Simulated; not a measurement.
# Cu2F4, r2SCAN: a self-consistent calculation at fixed positions

Program: an electronic-structure code (development build), plane waves with its own PAW datasets. The cell is a known structure type with other elements put in, at an estimated volume. It was generated, and needn't be a real material.

## Input

Lengths are in Å, energies in eV and positions fractional. Keys for the starting density, mixing and convergence are left out.

```yaml
crystal:
  lattice:
    - [4.74881832, 0.0, 0.0]
    - [0.0, 4.74881832, 0.0]
    - [0.0, 0.0, 3.12164369]
  atoms:
    - { symbol: Cu, position: [0.0, 0.0, 0.0], spin: 1.0 }
    - { symbol: Cu, position: [0.5, 0.5, 0.5], spin: 1.0 }
    - { symbol: F, position: [0.304, 0.304, 0.0] }
    - { symbol: F, position: [0.696, 0.696, 0.0] }
    - { symbol: F, position: [0.804, 0.196, 0.5] }
    - { symbol: F, position: [0.196, 0.804, 0.5] }
kpoints:
  mp_grid: { grid: [4, 4, 6], shift: [0.5, 0.5, 0.0] }
magnetization:
  spin_polarized: true
scf:
  occupations: { method: fermi_dirac }
hamiltonian:
  pseudopotentials: { kind: paw }
  xc: r2scan
basis:
  ecutwfc: 500
```

## Result

- Free energy: -16500.5265 eV per cell, -2750.0877 eV per atom (its zero depends on the PAW datasets)
- Energy extrapolated to zero smearing: -16500.4812 eV per cell
- Valence electrons: 66
- k-points at the start of the run: 12
- Spin: collinear
- Total spin moment of the cell: about 2.0 μB

Electrons near each atom are the smooth valence density's integral over a sphere (radii in Å: Cu 1.40, F 0.96). The spheres may overlap, only waves up to 11 Å⁻¹ are summed, and the values aren't ionic charges. The spin moments are the program's own, from other spheres that don't overlap.

| Atom | Electrons | Spin moment, μB |
|---|---|---|
| Cu 1 | 18.56 | 0.77 |
| Cu 2 | 18.56 | 0.77 |
| F 3 | 6.74 | 0.12 |
| F 4 | 6.74 | 0.12 |
| F 5 | 6.74 | 0.12 |
| F 6 | 6.74 | 0.12 |

Long-wave Fourier components of the smooth valence density, as its integral over the cell times exp(-iG·r), in electrons:

| h k l | d, Å | Re | Im |
|---|---|---|---|
| 1 1 0 | 3.358 | 32.5 | 0.00 |
| 1 -1 0 | 3.358 | 32.5 | 0.00 |
| 0 1 1 | 2.608 | 20.3 | 0.00 |
| 0 1 -1 | 2.608 | 20.3 | 0.00 |
| 1 0 1 | 2.608 | 20.3 | 0.00 |
| 1 0 -1 | 2.608 | 20.3 | 0.00 |
| 0 2 0 | 2.374 | 11.1 | 0.00 |
| 2 0 0 | 2.374 | 11.1 | 0.00 |
| 1 1 1 | 2.286 | -16.2 | 0.00 |
| 1 1 -1 | 2.286 | -16.2 | 0.00 |
| 1 -1 1 | 2.286 | 16.2 | 0.00 |
| 1 -1 -1 | 2.286 | 16.2 | 0.00 |
| 1 2 0 | 2.124 | 10.1 | 0.00 |
| 1 -2 0 | 2.124 | -10.1 | 0.00 |

This state isn't known to be the ground state.
